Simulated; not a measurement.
# In4S4, revPBE: a self-consistent calculation at fixed positions

Program: an electronic-structure code (development build), plane waves with its own PAW datasets. The cell is a known structure type with other elements put in, at an estimated volume, with no exact symmetry. It was generated, and needn't be a real material.

## Input

Lengths are in Å, energies in eV and positions fractional. Keys for the starting density, mixing and convergence are left out.

```yaml
crystal:
  lattice:
    - [4.5244437, 0.00298213, -0.05279541]
    - [0.00714428, 10.71539242, -0.47161562]
    - [-0.04682913, -0.17460634, 4.01130699]
  atoms:
    - { symbol: In, position: [0.126682, 0.125506, 0.26574] }
    - { symbol: In, position: [0.878233, 0.887567, 0.757097] }
    - { symbol: In, position: [0.638586, 0.376223, 0.749608] }
    - { symbol: In, position: [0.373973, 0.625588, 0.260471] }
    - { symbol: S, position: [0.500815, 0.857562, 0.25695] }
    - { symbol: S, position: [0.500653, 0.141378, 0.76796] }
    - { symbol: S, position: [0.990054, 0.654864, 0.747878] }
    - { symbol: S, position: [0.001084, 0.350084, 0.240674] }
kpoints:
  mp_grid: { grid: [4, 2, 5], shift: [0.0, 0.0, 0.5] }
magnetization:
  spin_polarized: false
scf:
  occupations: { method: fermi_dirac, width: 0.0552 }
  lower_state_search: "off"
hamiltonian:
  pseudopotentials: { kind: paw }
  xc: revpbe
basis:
  ecutwfc: 420
```

## Result

- Free energy: -26035.7358 eV per cell, -3254.4670 eV per atom (its zero depends on the PAW datasets)
- Energy extrapolated to zero smearing: -26035.7160 eV per cell
- Valence electrons: 76
- k-points at the start of the run: 22
- Spin: not polarised

Electrons near each atom are the smooth valence density's integral over a sphere (radii in Å: In 1.40, S 1.32). The spheres may overlap, only waves up to 11 Å⁻¹ are summed, and the values aren't ionic charges.

| Atom | Electrons |
|---|---|
| In 1 | 11.37 |
| In 2 | 11.33 |
| In 3 | 11.34 |
| In 4 | 11.31 |
| S 5 | 5.28 |
| S 6 | 5.28 |
| S 7 | 5.27 |
| S 8 | 5.32 |

Long-wave Fourier components of the smooth valence density, as its integral over the cell times exp(-iG·r), in electrons:

| h k l | d, Å | Re | Im |
|---|---|---|---|
| 0 1 0 | 10.685 | 1.19 | -0.50 |
| 0 2 0 | 5.342 | -3.36 | -0.05 |
| 1 0 0 | 4.524 | 0.70 | 0.58 |
| 1 -1 0 | 4.166 | 8.82 | 0.35 |
| 1 1 0 | 4.165 | 9.95 | -0.94 |
| 0 0 1 | 3.999 | -0.63 | 0.04 |
| 0 1 -1 | 3.857 | -0.01 | -0.72 |
| 0 1 1 | 3.642 | 0.37 | 0.35 |
| 0 3 0 | 3.562 | 1.94 | 0.74 |
| 1 -2 0 | 3.453 | 23.9 | 0.35 |
| 1 2 0 | 3.452 | -23.8 | 1.66 |
| 0 2 -1 | 3.345 | 20.6 | 0.03 |
| 0 2 1 | 3.075 | -19.9 | 2.65 |
| 1 0 -1 | 3.031 | 22.0 | 0.50 |

This state isn't known to be the ground state.
